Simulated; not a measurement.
# CdSnNa2S4, a composed functional: a self-consistent calculation at fixed positions

Program: an electronic-structure code (development build), plane waves with its own PAW datasets. The cell is strained, with displaced atoms. It was generated, and needn't be a real material.

## Input

Lengths are in Å, energies in eV and positions fractional. Keys for the starting density, mixing and convergence are left out.

```yaml
crystal:
  lattice:
    - [4.648642, 4.746109, -0.005258]
    - [4.624176, -4.722004, 0.007136]
    - [4.642556, 0.018222, -4.677227]
  atoms:
    - { symbol: Cd, position: [0.006234, 0.004813, 0.495075] }
    - { symbol: Sn, position: [0.266664, 0.75259, 0.986047] }
    - { symbol: Na, position: [0.791065, 0.180549, 0.009413] }
    - { symbol: Na, position: [0.536516, 0.47715, 0.478564] }
    - { symbol: S, position: [0.602518, 0.822512, 0.011652] }
    - { symbol: S, position: [0.160313, 0.39393, 0.023175] }
    - { symbol: S, position: [0.330887, 0.079708, 0.562201] }
    - { symbol: S, position: [0.940443, 0.682085, 0.392514] }
kpoints:
  mp_grid: { grid: [4, 4, 4], shift: [0.5, 0.0, 0.0] }
magnetization:
  spin_polarized: false
scf:
  occupations: { method: fermi_dirac, width: 0.044 }
  lower_state_search: "off"
hamiltonian:
  pseudopotentials: { kind: paw }
  xc:
    exchange: { pbe: { weight: 1.0, kappa: 0.685, mu: 0.1563 } }
    correlation: pbe
basis:
  ecutwfc: 420
```

## Result

- Free energy: -20685.5386 eV per cell, -2585.6923 eV per atom (its zero depends on the PAW datasets)
- Energy extrapolated to zero smearing: -20685.5386 eV per cell
- Valence electrons: 76
- k-points at the start of the run: 32
- Spin: not polarised

Electrons near each atom are the smooth valence density's integral over a sphere (radii in Å: Cd 1.40, Sn 1.40, Na 1.40, S 1.32). The spheres may overlap, only waves up to 11 Å⁻¹ are summed, and the values aren't ionic charges.

| Atom | Electrons |
|---|---|
| Cd 1 | 18.73 |
| Sn 2 | 12.62 |
| Na 3 | 8.20 |
| Na 4 | 8.38 |
| S 5 | 5.36 |
| S 6 | 5.39 |
| S 7 | 5.39 |
| S 8 | 5.42 |

Long-wave Fourier components of the smooth valence density, as the integral over the cell of the density times exp(-iG·r), in electrons:

| h k l | d, Å | Re | Im |
|---|---|---|---|
| 1 0 1 | 5.423 | -7.48 | -6.84 |
| 1 0 0 | 5.409 | 11.3 | -6.14 |
| 0 1 0 | 5.400 | 13.5 | 5.94 |
| 0 1 1 | 5.395 | -8.06 | 9.44 |
| 1 -1 0 | 4.734 | 8.23 | 2.78 |
| 0 0 1 | 4.678 | -4.70 | -3.12 |
| 1 1 1 | 4.636 | -5.27 | 1.50 |
| 1 -1 1 | 3.332 | -33.9 | 17.6 |
| 1 -1 -1 | 3.323 | -33.3 | 21.0 |
| 2 0 1 | 3.321 | -36.3 | -4.16 |
| 0 2 1 | 3.304 | -34.9 | 3.71 |
| 1 1 2 | 3.295 | 25.5 | 1.84 |
| 1 1 0 | 3.291 | 26.0 | -1.24 |
| 2 -1 1 | 2.853 | -12.0 | 0.08 |

This state isn't known to be the ground state.
